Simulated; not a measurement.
# CeYbSe2, PBE +U with spin-orbit coupling: a self-consistent calculation at fixed positions

Program: an electronic-structure code (development build), plane waves with its own PAW datasets. The cell is a known structure type with other elements put in, then strained and with its atoms displaced. It was generated, and needn't be a real material.

## Input

Lengths are in Å, energies in eV and positions fractional. Keys for the starting density, mixing and convergence are left out.

```yaml
crystal:
  lattice:
    - [4.412655, 0.019892, -0.060036]
    - [-2.309581, 1.018591, 7.801346]
    - [2.1891, -3.674818, 0.065251]
  atoms:
    - { symbol: Ce, position: [0.861565, 0.022323, 0.058031] }
    - { symbol: Yb, position: [0.486038, 0.540858, 0.46402] }
    - { symbol: Se, position: [0.238615, 0.74013, 0.226856] }
    - { symbol: Se, position: [0.676905, 0.213757, 0.765302] }
kpoints:
  mp_grid: { grid: [5, 3, 5], shift: [0.0, 0.0, 0.0] }
magnetization:
  noncollinear: true
  spin_orbit: true
scf:
  occupations: { method: fermi_dirac, width: 0.0563 }
hamiltonian:
  pseudopotentials: { kind: paw_fr }
  xc: pbe
  hubbard:
    projectors: all-electron-ortho-atomic
    sites: [{ species: Ce, l: f, u_eff: 2.17 }]
basis:
  ecutwfc: 420
```

## Result

- Free energy: -31335.8184 eV per cell, -7833.9546 eV per atom (its zero depends on the PAW datasets)
- Energy extrapolated to zero smearing: -31335.7770 eV per cell
- Valence electrons: 68
- k-points at the start of the run: 38
- Spin: spinor wavefunctions, with every site's spin moment under 0.01 μB

Electrons near each atom are the smooth valence density's integral over a sphere (radii in Å: Ce 1.40, Yb 1.40, Se 1.40). The spheres may overlap, only waves up to 11 Å⁻¹ are summed, and the values aren't ionic charges.

| Atom | Electrons |
|---|---|
| Ce 1 | 9.35 |
| Yb 2 | 21.96 |
| Se 3 | 15.10 |
| Se 4 | 15.12 |

Eigenvalues of the Hubbard occupation matrices (spin and orbital together):

- Ce 1 4f: 0.01 0.01 0.01 0.01 0.01 0.01 0.01 0.01 0.01 0.01 0.02 0.02 0.56 0.56

Long-wave Fourier components of the smooth valence density, as its integral over the cell times exp(-iG·r), in electrons:

| h k l | d, Å | Re | Im |
|---|---|---|---|
| 0 1 0 | 7.793 | -9.02 | 4.61 |
| 0 2 0 | 3.897 | -1.31 | -18.2 |
| 1 -1 1 | 3.721 | -10.7 | -6.19 |
| 1 0 0 | 3.719 | -18.9 | 1.90 |
| 1 -1 0 | 3.666 | -3.86 | 8.45 |
| 0 0 1 | 3.665 | -9.09 | -6.20 |
| 1 0 1 | 3.592 | -0.87 | 1.53 |
| 0 1 -1 | 3.461 | -1.93 | -9.80 |
| 0 1 1 | 3.189 | 43.8 | 0.84 |
| 1 -2 1 | 3.164 | 37.5 | 16.0 |
| 1 1 0 | 3.114 | 39.9 | 9.00 |
| 1 -2 0 | 3.022 | -11.1 | -5.09 |
| 1 1 1 | 2.939 | -15.1 | -0.70 |
| 0 2 -1 | 2.823 | -13.3 | 9.56 |

A later search on this cell and these settings reached a state 162 meV per atom lower, so the state above isn't the ground state. An open f shell has many self-consistent states, and a run often ends in a higher one.
